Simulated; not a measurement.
# Pa, RPBE: a self-consistent calculation at fixed positions

Program: an electronic-structure code (development build), plane waves with its own PAW datasets. The cell is a known structure type with other elements put in, at an estimated volume. It was generated, and needn't be a real material.

## Input

Lengths are in Å, energies in eV and positions fractional. Keys for the starting density, mixing and convergence are left out.

```yaml
crystal:
  lattice:
    - [0.0, 2.309004, 2.309004]
    - [2.309004, 0.0, 2.309004]
    - [2.309004, 2.309004, 0.0]
  atoms:
    - { symbol: Pa, position: [0.0, 0.0, 0.0] }
kpoints:
  mp_grid: { grid: [7, 7, 7], shift: [0.0, 0.0, 0.0] }
magnetization:
  spin_polarized: false
scf:
  occupations: { method: fermi_dirac }
  lower_state_search: "off"
hamiltonian:
  pseudopotentials: { kind: paw }
  xc: rpbe
basis:
  ecutwfc: 420
```

## Result

- Free energy: -13666.3122 eV per cell, -13666.3122 eV per atom (its zero depends on the PAW datasets)
- Energy extrapolated to zero smearing: -13666.2700 eV per cell
- Valence electrons: 13
- k-points at the start of the run: 20
- Spin: not polarised

Electrons near each atom are the smooth valence density's integral over a sphere (radii in Å: Pa 1.40). The spheres may overlap, only waves up to 11 Å⁻¹ are summed, and the values aren't ionic charges.

| Atom | Electrons |
|---|---|
| Pa 1 | 10.02 |

Long-wave Fourier components of the smooth valence density, as its integral over the cell times exp(-iG·r), in electrons:

| h k l | d, Å | Re | Im |
|---|---|---|---|
| 0 0 1 | 2.666 | 3.67 | 0.00 |
| 0 1 0 | 2.666 | 3.67 | 0.00 |
| 1 0 0 | 2.666 | 3.67 | 0.00 |
| 1 1 1 | 2.666 | 3.67 | 0.00 |
| 0 1 1 | 2.309 | 2.54 | 0.00 |
| 1 0 1 | 2.309 | 2.54 | 0.00 |
| 1 1 0 | 2.309 | 2.54 | 0.00 |
| 0 1 -1 | 1.633 | 0.62 | 0.00 |
| 1 0 -1 | 1.633 | 0.62 | 0.00 |
| 1 1 2 | 1.633 | 0.62 | 0.00 |
| 1 2 1 | 1.633 | 0.62 | 0.00 |
| 1 -1 0 | 1.633 | 0.62 | 0.00 |
| 2 1 1 | 1.633 | 0.62 | 0.00 |
| 0 0 2 | 1.333 | -0.10 | 0.00 |

This state isn't known to be the ground state.
